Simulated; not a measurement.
# Sm2Mn4, PBE +U: a self-consistent calculation at fixed positions

Program: an electronic-structure code (development build), plane waves with its own PAW datasets. The cell is a known structure type with other elements put in, at an estimated volume. It was generated, and needn't be a real material.

## Input

Lengths are in Å, energies in eV and positions fractional. Keys for the starting density, mixing and convergence are left out.

```yaml
crystal:
  lattice:
    - [4.730176, 8.192898, 0.0]
    - [-2.365088, 4.096449, 0.0]
    - [0.0, 0.0, 3.006927]
  atoms:
    - { symbol: Sm, position: [0.0, 0.0, 0.0], spin: 5.0 }
    - { symbol: Sm, position: [0.5, 0.0, 0.0], spin: -5.0 }
    - { symbol: Mn, position: [0.16665, 0.3334, 0.5], spin: 4.5 }
    - { symbol: Mn, position: [0.66665, 0.3334, 0.5], spin: -4.5 }
    - { symbol: Mn, position: [0.3333, 0.6667, 0.5], spin: 4.5 }
    - { symbol: Mn, position: [0.8333, 0.6667, 0.5], spin: -4.5 }
kpoints:
  mp_grid: { grid: [3, 5, 6], shift: [0.5, 0.0, 0.5] }
magnetization:
  spin_polarized: true
  magnetic_field: -2.66
scf:
  occupations: { method: fermi_dirac }
hamiltonian:
  pseudopotentials: { kind: paw }
  xc: pbe
  hubbard:
    projectors: all-electron-ortho-atomic
    sites:
      - { species: Mn, l: d, u_eff: 3.63 }
      - { species: Sm, l: f, u_eff: 4.72 }
basis:
  ecutwfc: 420
```

## Result

- Free energy: -32074.2530 eV per cell, -5345.7088 eV per atom (its zero depends on the PAW datasets)
- Energy extrapolated to zero smearing: -32074.1683 eV per cell
- Valence electrons: 92
- k-points at the start of the run: 24
- Spin: collinear
- Total spin moment of the cell: about -4.8 μB

Electrons near each atom are the smooth valence density's integral over a sphere (radii in Å: Sm 1.40, Mn 1.40). The spheres may overlap, only waves up to 11 Å⁻¹ are summed, and the values aren't ionic charges. The spin moments are the program's own, from other spheres that don't overlap.

| Atom | Electrons | Spin moment, μB |
|---|---|---|
| Sm 1 | 14.09 | 5.88 |
| Sm 2 | 14.09 | 5.88 |
| Mn 3 | 14.13 | -4.21 |
| Mn 4 | 14.13 | -4.20 |
| Mn 5 | 14.13 | -4.20 |
| Mn 6 | 14.13 | -4.21 |

Long-wave Fourier components of the smooth valence density, as the integral over the cell of the density times exp(-iG·r), in electrons:

| h k l | d, Å | Re | Im |
|---|---|---|---|
| 0 1 0 | 4.096 | -1.60 | 0.01 |
| 2 0 0 | 4.096 | -1.61 | -0.01 |
| 2 1 0 | 4.096 | -1.59 | 0.00 |
| 0 0 1 | 3.007 | -23.7 | 0.00 |
| 3 0 0 | 2.731 | -0.03 | 0.00 |
| 0 1 1 | 2.424 | 31.6 | -0.01 |
| 0 1 -1 | 2.424 | 31.6 | -0.01 |
| 2 0 1 | 2.424 | 31.6 | 0.01 |
| 2 0 -1 | 2.424 | 31.6 | 0.01 |
| 2 1 1 | 2.424 | 31.6 | 0.00 |
| 2 1 -1 | 2.424 | 31.6 | 0.00 |
| 2 -1 0 | 2.365 | 48.1 | 0.02 |
| 2 2 0 | 2.365 | 48.1 | -0.01 |
| 4 1 0 | 2.365 | 48.1 | 0.01 |

This state isn't known to be the ground state. An open f shell has many self-consistent states, and a run often ends in a higher one.
